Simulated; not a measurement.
# SiMg2, PBE: a self-consistent calculation at fixed positions

Program: an electronic-structure code (development build), plane waves with its own PAW datasets. The cell is a known structure type with other elements put in, then strained and with its atoms displaced. It was generated, and needn't be a real material.

## Input

Lengths are in Å, energies in eV and positions fractional. Keys for the starting density, mixing and convergence are left out.

```yaml
crystal:
  lattice:
    - [5.2e-05, 3.17577, 3.194967]
    - [3.256064, 0.010335, 3.184685]
    - [3.266122, 3.175546, 0.000277]
  atoms:
    - { symbol: Si, position: [0.010374, 0.999207, 0.00673] }
    - { symbol: Mg, position: [0.251781, 0.25217, 0.237756] }
    - { symbol: Mg, position: [0.744635, 0.756699, 0.757134] }
kpoints:
  mp_grid: { grid: [5, 5, 5], shift: [0.5, 0.5, 0.5] }
magnetization:
  spin_polarized: false
scf:
  occupations: { method: fermi_dirac }
  lower_state_search: "off"
hamiltonian:
  pseudopotentials: { kind: paw }
  xc: pbe
basis:
  ecutwfc: 420
```

## Result

- Free energy: -4483.8589 eV per cell, -1494.6196 eV per atom (its zero depends on the PAW datasets)
- Energy extrapolated to zero smearing: -4483.8559 eV per cell
- Valence electrons: 24
- k-points at the start of the run: 63
- Spin: not polarised

Electrons near each atom are the smooth valence density's integral over a sphere (radii in Å: Si 1.40, Mg 1.40). The spheres may overlap, only waves up to 11 Å⁻¹ are summed, and the values aren't ionic charges.

| Atom | Electrons |
|---|---|
| Si 1 | 3.31 |
| Mg 2 | 8.92 |
| Mg 3 | 8.92 |

Long-wave Fourier components of the smooth valence density, as its integral over the cell times exp(-iG·r), in electrons:

| h k l | d, Å | Re | Im |
|---|---|---|---|
| 1 1 1 | 3.707 | 1.02 | -0.20 |
| 1 0 0 | 3.707 | 1.50 | -0.13 |
| 0 0 1 | 3.706 | 2.79 | -0.07 |
| 0 1 0 | 3.691 | 2.05 | 0.01 |
| 0 1 1 | 3.261 | -13.2 | 0.12 |
| 1 1 0 | 3.190 | -13.2 | 0.16 |
| 1 0 1 | 3.171 | -13.2 | -0.55 |
| 1 0 -1 | 2.284 | 12.6 | -0.07 |
| 1 1 2 | 2.277 | 12.5 | 0.16 |
| 1 2 1 | 2.277 | 12.6 | -0.37 |
| 1 -1 0 | 2.270 | 12.5 | 0.47 |
| 2 1 1 | 2.252 | 12.5 | 0.10 |
| 0 1 -1 | 2.245 | 12.4 | -0.53 |
| 0 1 2 | 1.960 | -1.66 | 0.00 |

This state isn't known to be the ground state.
